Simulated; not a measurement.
# H2SrGa2, r2SCAN with spin-orbit coupling: a self-consistent calculation at fixed positions

Program: an electronic-structure code (development build), plane waves with its own PAW datasets. The cell is a known structure type with other elements put in, at an estimated volume. It was generated, and needn't be a real material.

## Input

Lengths are in Å, energies in eV and positions fractional. Keys for the starting density, mixing and convergence are left out.

```yaml
crystal:
  lattice:
    - [2.200585, 3.811523, 0.0]
    - [-2.200585, 3.811523, 0.0]
    - [0.0, 0.0, 4.761245]
  atoms:
    - { symbol: H, position: [0.3333, 0.3334, 0.1232] }
    - { symbol: H, position: [0.6667, 0.6666, 0.8768] }
    - { symbol: Sr, position: [0.0, 0.0, 0.0] }
    - { symbol: Ga, position: [0.3333, 0.3334, 0.468] }
    - { symbol: Ga, position: [0.6667, 0.6666, 0.532] }
kpoints:
  mp_grid: { grid: [5, 5, 4], shift: [0.0, 0.0, 0.0] }
magnetization:
  noncollinear: true
  spin_orbit: true
scf:
  occupations: { method: fermi_dirac }
hamiltonian:
  pseudopotentials: { kind: paw_fr }
  xc: r2scan
basis:
  ecutwfc: 500
```

## Result

- Free energy: -11160.7625 eV per cell, -2232.1525 eV per atom (its zero depends on the PAW datasets)
- Energy extrapolated to zero smearing: -11160.7567 eV per cell
- Valence electrons: 38
- k-points at the start of the run: 33
- Spin: spinor wavefunctions, with every site's spin moment under 0.01 μB

Electrons near each atom are the smooth valence density's integral over a sphere (radii in Å: H 0.66, Sr 1.40, Ga 1.40). The spheres may overlap, only waves up to 11 Å⁻¹ are summed, and the values aren't ionic charges.

| Atom | Electrons |
|---|---|
| H 1 | 0.69 |
| H 2 | 0.69 |
| Sr 3 | 8.02 |
| Ga 4 | 12.30 |
| Ga 5 | 12.30 |

Long-wave Fourier components of the smooth valence density, as its integral over the cell times exp(-iG·r), in electrons:

| h k l | d, Å | Re | Im |
|---|---|---|---|
| 0 0 1 | 4.761 | -13.6 | 0.00 |
| 0 1 0 | 3.812 | -5.23 | 0.00 |
| 1 1 0 | 3.812 | -5.21 | 0.00 |
| 1 0 0 | 3.812 | -5.21 | 0.00 |
| 0 1 1 | 2.975 | 8.92 | 0.00 |
| 0 1 -1 | 2.975 | 16.9 | 0.00 |
| 1 0 1 | 2.975 | 8.91 | 0.00 |
| 1 0 -1 | 2.975 | 16.9 | 0.00 |
| 1 1 1 | 2.975 | 16.9 | 0.00 |
| 1 1 -1 | 2.975 | 8.91 | 0.00 |
| 0 0 2 | 2.381 | 18.0 | 0.00 |
| 1 2 0 | 2.201 | 18.7 | 0.00 |
| 1 -1 0 | 2.201 | 18.7 | 0.00 |
| 2 1 0 | 2.201 | 18.7 | 0.00 |

This state isn't known to be the ground state.
